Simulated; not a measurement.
# Si4Er2Pd4, r2SCAN +U: a self-consistent calculation at fixed positions

Program: an electronic-structure code (development build), plane waves with its own PAW datasets. The cell is strained, with displaced atoms. It was generated, and needn't be a real material.

## Input

Lengths are in Å, energies in eV and positions fractional. Keys for the starting density, mixing and convergence are left out.

```yaml
crystal:
  lattice:
    - [-2.015104, 6.028457, 4.868936]
    - [4.028406, 0.001145, -0.002164]
    - [2.017394, 2.010693, -4.869486]
  atoms:
    - { symbol: Si, position: [0.187863, 0.384113, 0.415915] }
    - { symbol: Si, position: [0.694032, 0.406033, 0.937541] }
    - { symbol: Si, position: [0.311855, 0.615338, 0.097946] }
    - { symbol: Si, position: [0.825539, 0.655238, 0.562993] }
    - { symbol: Er, position: [0.980442, 0.046018, 0.99627], spin: 3.0 }
    - { symbol: Er, position: [0.503541, 0.016543, 0.516585], spin: -3.0 }
    - { symbol: Pd, position: [0.388721, 0.276153, 0.876041], spin: 1.0 }
    - { symbol: Pd, position: [0.887492, 0.268069, 0.345481], spin: -1.0 }
    - { symbol: Pd, position: [0.141844, 0.795271, 0.6449], spin: 1.0 }
    - { symbol: Pd, position: [0.63098, 0.778289, 0.136251], spin: -1.0 }
kpoints:
  mp_grid: { grid: [3, 5, 4], shift: [0.0, 0.0, 0.5] }
magnetization:
  spin_polarized: true
scf:
  occupations: { method: fermi_dirac }
hamiltonian:
  pseudopotentials: { kind: paw }
  xc: r2scan
  hubbard:
    projectors: all-electron-ortho-atomic
    sites:
      - { species: Er, l: f, u_eff: 2.63 }
      - { species: Pd, l: d, u_eff: 0.72 }
basis:
  ecutwfc: 500
```

## Result

- Free energy: -54705.5022 eV per cell, -5470.5502 eV per atom (its zero depends on the PAW datasets)
- Energy extrapolated to zero smearing: -54705.4386 eV per cell
- Valence electrons: 132
- k-points at the start of the run: 30
- Spin: collinear
- Total spin moment of the cell: about 0.0 μB

Electrons near each atom are the smooth valence density's integral over a sphere (radii in Å: Si 1.40, Er 1.40, Pd 1.40). The spheres may overlap, only waves up to 11 Å⁻¹ are summed, and the values aren't ionic charges. The spin moments are the program's own, from other spheres that don't overlap.

| Atom | Electrons | Spin moment, μB |
|---|---|---|
| Si 1 | 4.15 | 0.00 |
| Si 2 | 4.14 | 0.00 |
| Si 3 | 3.93 | 0.00 |
| Si 4 | 3.90 | 0.00 |
| Er 5 | 19.88 | 3.03 |
| Er 6 | 19.81 | -3.03 |
| Pd 7 | 17.74 | 0.00 |
| Pd 8 | 17.95 | 0.00 |
| Pd 9 | 17.80 | 0.00 |
| Pd 10 | 17.85 | 0.00 |

Long-wave Fourier components of the smooth valence density, as the integral over the cell of the density times exp(-iG·r), in electrons:

| h k l | d, Å | Re | Im |
|---|---|---|---|
| 1 0 0 | 7.431 | -0.71 | 2.19 |
| 0 0 1 | 5.051 | 2.90 | 0.18 |
| 1 0 -1 | 4.868 | -22.8 | 7.74 |
| 1 -1 -1 | 3.724 | 18.0 | 8.03 |
| 0 1 0 | 3.721 | 29.0 | -6.35 |
| 1 0 1 | 3.716 | 31.4 | 0.34 |
| 2 0 0 | 3.715 | 27.6 | 3.52 |
| 0 1 1 | 3.543 | -3.97 | -0.95 |
| 1 -1 0 | 3.540 | -0.07 | 5.27 |
| 2 0 -1 | 3.505 | -0.91 | 4.57 |
| 2 -1 -1 | 3.150 | -4.13 | 3.74 |
| 1 1 0 | 3.148 | 1.27 | -1.86 |
| 1 1 1 | 2.846 | -11.7 | 5.98 |
| 2 -1 0 | 2.845 | -15.3 | 6.61 |

This state isn't known to be the ground state. An open f shell has many self-consistent states, and a run often ends in a higher one.
